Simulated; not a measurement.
# I6Tl2Ni2, r2SCAN: a self-consistent calculation at fixed positions

Program: an electronic-structure code (development build), plane waves with its own PAW datasets. The cell is a known structure type with other elements put in, then strained and with its atoms displaced. It was generated, and needn't be a real material.

## Input

Lengths are in Å, energies in eV and positions fractional. Keys for the starting density, mixing and convergence are left out.

```yaml
crystal:
  lattice:
    - [4.491905, 0.033832, 0.013657]
    - [2.191511, -7.482697, 0.070001]
    - [-0.035013, 0.100643, -11.883879]
  atoms:
    - { symbol: I, position: [0.916279, 0.139353, 0.751233] }
    - { symbol: I, position: [0.097456, 0.854744, 0.267574] }
    - { symbol: Tl, position: [0.218184, 0.474852, 0.754227] }
    - { symbol: Tl, position: [0.75888, 0.465756, 0.257414] }
    - { symbol: I, position: [0.650112, 0.691465, 0.985585] }
    - { symbol: I, position: [0.31313, 0.307709, 0.430001] }
    - { symbol: I, position: [0.321175, 0.264089, 0.026357] }
    - { symbol: I, position: [0.677018, 0.689337, 0.538156] }
    - { symbol: Ni, position: [0.04824, 0.986933, 0.026195] }
    - { symbol: Ni, position: [0.017316, 0.029368, 0.499] }
kpoints:
  mp_grid: { grid: [4, 3, 2], shift: [0.0, 0.5, 0.0] }
magnetization:
  spin_polarized: false
scf:
  occupations: { method: methfessel_paxton, width: 0.0626 }
  lower_state_search: "off"
hamiltonian:
  pseudopotentials: { kind: paw }
  xc: r2scan
total_charge: 2
basis:
  ecutwfc: 500
```

## Result

- Free energy: -79783.6178 eV per cell, -7978.3618 eV per atom (its zero depends on the PAW datasets)
- Energy extrapolated to zero smearing: -79783.6172 eV per cell
- Valence electrons: 162
- k-points at the start of the run: 14
- Spin: not polarised

Electrons near each atom are the smooth valence density's integral over a sphere (radii in Å: I 1.40, Tl 1.40, Ni 1.38). The spheres may overlap, only waves up to 11 Å⁻¹ are summed, and the values aren't ionic charges.

| Atom | Electrons |
|---|---|
| I 1 | 14.90 |
| I 2 | 14.88 |
| Tl 3 | 11.06 |
| Tl 4 | 11.07 |
| I 5 | 14.87 |
| I 6 | 14.90 |
| I 7 | 14.90 |
| I 8 | 14.85 |
| Ni 9 | 16.70 |
| Ni 10 | 16.65 |

Long-wave Fourier components of the smooth valence density, as its integral over the cell times exp(-iG·r), in electrons:

| h k l | d, Å | Re | Im |
|---|---|---|---|
| 0 0 1 | 11.882 | -0.43 | -7.15 |
| 0 1 0 | 7.498 | 12.4 | -6.63 |
| 0 1 -1 | 6.390 | -7.00 | 3.23 |
| 0 1 1 | 6.293 | 12.6 | -0.34 |
| 0 0 2 | 5.941 | 32.0 | 2.24 |
| 0 1 -2 | 4.696 | 11.8 | 10.7 |
| 0 1 2 | 4.619 | 26.3 | -1.57 |
| 1 0 0 | 4.320 | 29.9 | -8.54 |
| 1 1 0 | 4.285 | 16.1 | -13.9 |
| 1 0 -1 | 4.062 | 2.12 | -4.56 |
| 1 0 1 | 4.059 | -11.6 | -3.70 |
| 1 1 -1 | 4.045 | -0.48 | 2.45 |
| 1 1 1 | 4.017 | -4.24 | -5.66 |
| 0 0 3 | 3.961 | 12.7 | -14.5 |

This state isn't known to be the ground state.
